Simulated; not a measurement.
# Zr6Al2Fe, PBE: a self-consistent calculation at fixed positions

Program: an electronic-structure code (development build), plane waves with its own PAW datasets. The cell is strained, with displaced atoms. It was generated, and needn't be a real material.

## Input

Lengths are in Å, energies in eV and positions fractional. Keys for the starting density, mixing and convergence are left out.

```yaml
crystal:
  lattice:
    - [7.672075, -0.004957, 0.001044]
    - [-3.840331, 6.653877, 0.01856]
    - [0.000443, 0.009348, 3.252525]
  atoms:
    - { symbol: Zr, position: [0.258543, 0.998138, 0.510887] }
    - { symbol: Zr, position: [0.748638, 0.739147, 0.487007] }
    - { symbol: Zr, position: [0.993425, 0.254153, 0.514695] }
    - { symbol: Al, position: [0.33028, 0.675537, 0.497817] }
    - { symbol: Al, position: [0.672282, 0.336244, 0.511823] }
    - { symbol: Fe, position: [0.002397, 0.006841, 0.996352] }
    - { symbol: Zr, position: [0.620805, 0.011199, 0.994207] }
    - { symbol: Zr, position: [0.385561, 0.38966, 0.012805] }
    - { symbol: Zr, position: [0.994807, 0.585309, 0.99607] }
kpoints:
  mp_grid: { grid: [3, 3, 6], shift: [0.5, 0.0, 0.0] }
magnetization:
  spin_polarized: false
scf:
  occupations: { method: fermi_dirac }
  lower_state_search: "off"
hamiltonian:
  pseudopotentials: { kind: paw }
  xc: pbe
basis:
  ecutwfc: 420
```

## Result

- Free energy: -30660.5696 eV per cell, -3406.7300 eV per atom (its zero depends on the PAW datasets)
- Energy extrapolated to zero smearing: -30660.4030 eV per cell
- Valence electrons: 94
- k-points at the start of the run: 28
- Spin: not polarised

Electrons near each atom are the smooth valence density's integral over a sphere (radii in Å: Zr 1.40, Al 1.40, Fe 1.40). The spheres may overlap, only waves up to 11 Å⁻¹ are summed, and the values aren't ionic charges.

| Atom | Electrons |
|---|---|
| Zr 1 | 10.24 |
| Zr 2 | 10.22 |
| Zr 3 | 10.38 |
| Al 4 | 2.36 |
| Al 5 | 2.45 |
| Fe 6 | 16.20 |
| Zr 7 | 10.18 |
| Zr 8 | 10.12 |
| Zr 9 | 10.20 |

Long-wave Fourier components of the smooth valence density, as its integral over the cell times exp(-iG·r), in electrons:

| h k l | d, Å | Re | Im |
|---|---|---|---|
| 0 1 0 | 6.651 | 15.5 | -2.51 |
| 1 -1 0 | 6.650 | 15.0 | 0.99 |
| 1 0 0 | 6.642 | 17.5 | 0.88 |
| 1 -2 0 | 3.841 | -2.63 | 1.21 |
| 1 1 0 | 3.837 | -3.11 | 0.15 |
| 2 -1 0 | 3.836 | -3.64 | -0.76 |
| 0 2 0 | 3.326 | 15.7 | -1.64 |
| 2 -2 0 | 3.325 | 15.6 | -0.32 |
| 2 0 0 | 3.321 | 12.5 | 1.19 |
| 0 0 1 | 3.252 | 10.4 | 0.73 |
| 0 1 1 | 2.929 | 3.76 | -0.59 |
| 1 -1 -1 | 2.925 | 3.61 | 2.42 |
| 1 0 1 | 2.925 | 4.09 | 1.05 |
| 1 -1 1 | 2.919 | 3.26 | 0.38 |

This state isn't known to be the ground state.
